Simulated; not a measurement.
# Fe2Cl4, a composed functional: a self-consistent calculation at fixed positions

Program: an electronic-structure code (development build), plane waves with its own PAW datasets. The cell is disordered. It was generated, and needn't be a real material.

## Input

Lengths are in Å, energies in eV and positions fractional. Keys for the starting density, mixing and convergence are left out.

```yaml
crystal:
  lattice:
    - [5.822119, 0.674277, -0.208062]
    - [0.759277, 5.594296, -0.180655]
    - [-0.792466, -0.086038, 4.536504]
  atoms:
    - { symbol: Fe, position: [0.952271, 0.813957, 0.368651] }
    - { symbol: Fe, position: [0.699101, 0.284975, 0.710549] }
    - { symbol: Cl, position: [0.170021, 0.511885, 0.897707] }
    - { symbol: Cl, position: [0.070047, 0.282875, 0.35191] }
    - { symbol: Cl, position: [0.462486, 0.080289, 0.109798] }
    - { symbol: Cl, position: [0.497321, 0.811887, 0.594939] }
kpoints:
  mp_grid: { grid: [3, 4, 4], shift: [0.0, 0.5, 0.0] }
magnetization:
  spin_polarized: false
scf:
  occupations: { method: fermi_dirac }
  lower_state_search: "off"
hamiltonian:
  pseudopotentials: { kind: paw }
  xc:
    exchange: { pbe: { weight: 1.0, kappa: 0.891, mu: 0.2754 } }
    correlation: pbesol
basis:
  ecutwfc: 420
```

## Result

- Free energy: -13385.0483 eV per cell, -2230.8414 eV per atom (its zero depends on the PAW datasets)
- Energy extrapolated to zero smearing: -13384.6444 eV per cell
- Valence electrons: 60
- k-points at the start of the run: 24
- Spin: not polarised

Electrons near each atom are the smooth valence density's integral over a sphere (radii in Å: Fe 1.40, Cl 1.28). The spheres may overlap, only waves up to 11 Å⁻¹ are summed, and the values aren't ionic charges.

| Atom | Electrons |
|---|---|
| Fe 1 | 14.68 |
| Fe 2 | 14.65 |
| Cl 3 | 6.09 |
| Cl 4 | 6.09 |
| Cl 5 | 6.07 |
| Cl 6 | 6.07 |

Long-wave Fourier components of the smooth valence density, as the integral over the cell of the density times exp(-iG·r), in electrons:

| h k l | d, Å | Re | Im |
|---|---|---|---|
| 1 0 0 | 5.570 | 5.69 | 8.69 |
| 0 1 0 | 5.470 | 2.72 | -3.34 |
| 0 0 1 | 4.504 | -11.6 | 1.74 |
| 1 1 0 | 4.474 | 2.68 | 11.8 |
| 1 0 -1 | 3.897 | 1.06 | 6.11 |
| 0 1 -1 | 3.516 | -16.8 | 2.65 |
| 1 -1 0 | 3.506 | -8.75 | -6.84 |
| 1 1 -1 | 3.497 | -11.2 | -12.8 |
| 0 1 1 | 3.439 | 8.87 | -15.9 |
| 1 0 1 | 3.208 | -15.0 | -20.7 |
| 1 1 1 | 2.927 | 0.53 | 11.6 |
| 1 -1 -1 | 2.926 | -2.44 | 18.7 |
| 2 0 0 | 2.785 | 6.49 | -3.89 |
| 2 1 0 | 2.763 | -3.39 | 24.2 |

This state isn't known to be the ground state. Spin polarisation was switched off, and a magnetic state may lie much lower.
